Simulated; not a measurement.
# IrSe, r2SCANh: a self-consistent calculation at fixed positions

Program: an electronic-structure code (development build), plane waves with its own PAW datasets. The cell is a known structure type with other elements put in, at an estimated volume. It was generated, and needn't be a real material.

## Input

Lengths are in Å, energies in eV and positions fractional. Keys for the starting density, mixing and convergence are left out.

```yaml
crystal:
  lattice:
    - [0.0, 2.805974, 2.805974]
    - [2.805974, 0.0, 2.805974]
    - [2.805974, 2.805974, 0.0]
  atoms:
    - { symbol: Ir, position: [0.0, 0.0, 0.0] }
    - { symbol: Se, position: [0.5, 0.5, 0.5] }
kpoints:
  mp_grid: { grid: [3, 3, 3], shift: [0, 0, 0] }
magnetization:
  spin_polarized: false
scf:
  occupations: { method: cold, width: 0.1126 }
hamiltonian:
  pseudopotentials: { kind: paw }
  xc: r2scanh
basis:
  ecutwfc: 500
```

## Result

The hybrid ran on the mesh above. Its free energy and density were then corrected to a 6×6×6 mesh, by adding the change that an r2SCAN run showed between the two meshes.

- Free energy: -17423.2408 eV per cell, -8711.6204 eV per atom (its zero depends on the PAW datasets)
- Valence electrons: 33
- k-points at the start of the run: 4
- Spin: not polarised

Electrons near each atom are the smooth valence density's integral over a sphere (radii in Å: Ir 1.40, Se 1.40). The spheres may overlap, only waves up to 11 Å⁻¹ are summed, and the values aren't ionic charges.

| Atom | Electrons |
|---|---|
| Ir 1 | 15.57 |
| Se 2 | 14.85 |

Long-wave Fourier components of the smooth valence density, as its integral over the cell times exp(-iG·r), in electrons:

| h k l | d, Å | Re | Im |
|---|---|---|---|
| 0 0 1 | 3.240 | -0.64 | 0.00 |
| 0 1 0 | 3.240 | -0.64 | 0.00 |
| 1 0 0 | 3.240 | -0.64 | 0.00 |
| 1 1 1 | 3.240 | -0.64 | 0.00 |
| 0 1 1 | 2.806 | 19.6 | 0.00 |
| 1 0 1 | 2.806 | 19.6 | 0.00 |
| 1 1 0 | 2.806 | 19.6 | 0.00 |
| 0 1 -1 | 1.984 | 13.4 | 0.00 |
| 1 0 -1 | 1.984 | 13.4 | 0.00 |
| 1 1 2 | 1.984 | 13.4 | 0.00 |
| 1 2 1 | 1.984 | 13.4 | 0.00 |
| 1 -1 0 | 1.984 | 13.4 | 0.00 |
| 2 1 1 | 1.984 | 13.4 | 0.00 |
| 0 1 2 | 1.692 | -2.47 | 0.00 |

This state isn't known to be the ground state.
